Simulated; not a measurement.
# GeNCa3, a composed functional: a self-consistent calculation at fixed positions

Program: an electronic-structure code (development build), plane waves with its own PAW datasets. The cell is a known structure type with other elements put in, at an estimated volume. It was generated, and needn't be a real material.

## Input

Lengths are in Å, energies in eV and positions fractional. Keys for the starting density, mixing and convergence are left out.

```yaml
crystal:
  lattice:
    - [4.750991, 0.0, 0.0]
    - [0.0, 4.750991, 0.0]
    - [0.0, 0.0, 4.750991]
  atoms:
    - { symbol: Ge, position: [0.5, 0.5, 0.5] }
    - { symbol: "N", position: [0.0, 0.0, 0.0] }
    - { symbol: Ca, position: [0.0, 0.5, 0.5] }
    - { symbol: Ca, position: [0.5, 0.0, 0.5] }
    - { symbol: Ca, position: [0.5, 0.5, 0.0] }
kpoints:
  mp_grid: { grid: [2, 2, 2], shift: [0, 0, 0] }
magnetization:
  spin_polarized: false
scf:
  occupations: { method: gaussian, width: 0.0313 }
hamiltonian:
  pseudopotentials: { kind: paw }
  xc: { preset: r2scan0, exx: 0.153 }
basis:
  ecutwfc: 500
```

## Result

The hybrid ran on the mesh above. Its free energy and density were then corrected to a 4×4×4 mesh, by adding the change that an r2SCAN run showed between the two meshes.

- Free energy: -10144.6164 eV per cell, -2028.9233 eV per atom (its zero depends on the PAW datasets)
- Valence electrons: 49
- k-points at the start of the run: 4
- Spin: not polarised

Electrons near each atom are the smooth valence density's integral over a sphere (radii in Å: Ge 1.40, N 1.02, Ca 1.40). The spheres may overlap, only waves up to 11 Å⁻¹ are summed, and the values aren't ionic charges.

| Atom | Electrons |
|---|---|
| Ge 1 | 14.07 |
| N 2 | 4.34 |
| Ca 3 | 8.82 |
| Ca 4 | 8.82 |
| Ca 5 | 8.82 |

Long-wave Fourier components of the smooth valence density, as its integral over the cell times exp(-iG·r), in electrons:

| h k l | d, Å | Re | Im |
|---|---|---|---|
| 0 0 1 | 4.751 | -15.2 | 0.00 |
| 0 1 0 | 4.751 | -15.2 | 0.00 |
| 1 0 0 | 4.751 | -15.2 | 0.00 |
| 0 1 1 | 3.360 | 8.31 | 0.00 |
| 0 1 -1 | 3.360 | 8.31 | 0.00 |
| 1 0 1 | 3.360 | 8.31 | 0.00 |
| 1 0 -1 | 3.360 | 8.31 | 0.00 |
| 1 1 0 | 3.360 | 8.31 | 0.00 |
| 1 -1 0 | 3.360 | 8.31 | 0.00 |
| 1 1 1 | 2.743 | 9.45 | 0.00 |
| 1 1 -1 | 2.743 | 9.45 | 0.00 |
| 1 -1 1 | 2.743 | 9.45 | 0.00 |
| 1 -1 -1 | 2.743 | 9.45 | 0.00 |
| 0 0 2 | 2.376 | 24.3 | 0.00 |

This state isn't known to be the ground state.
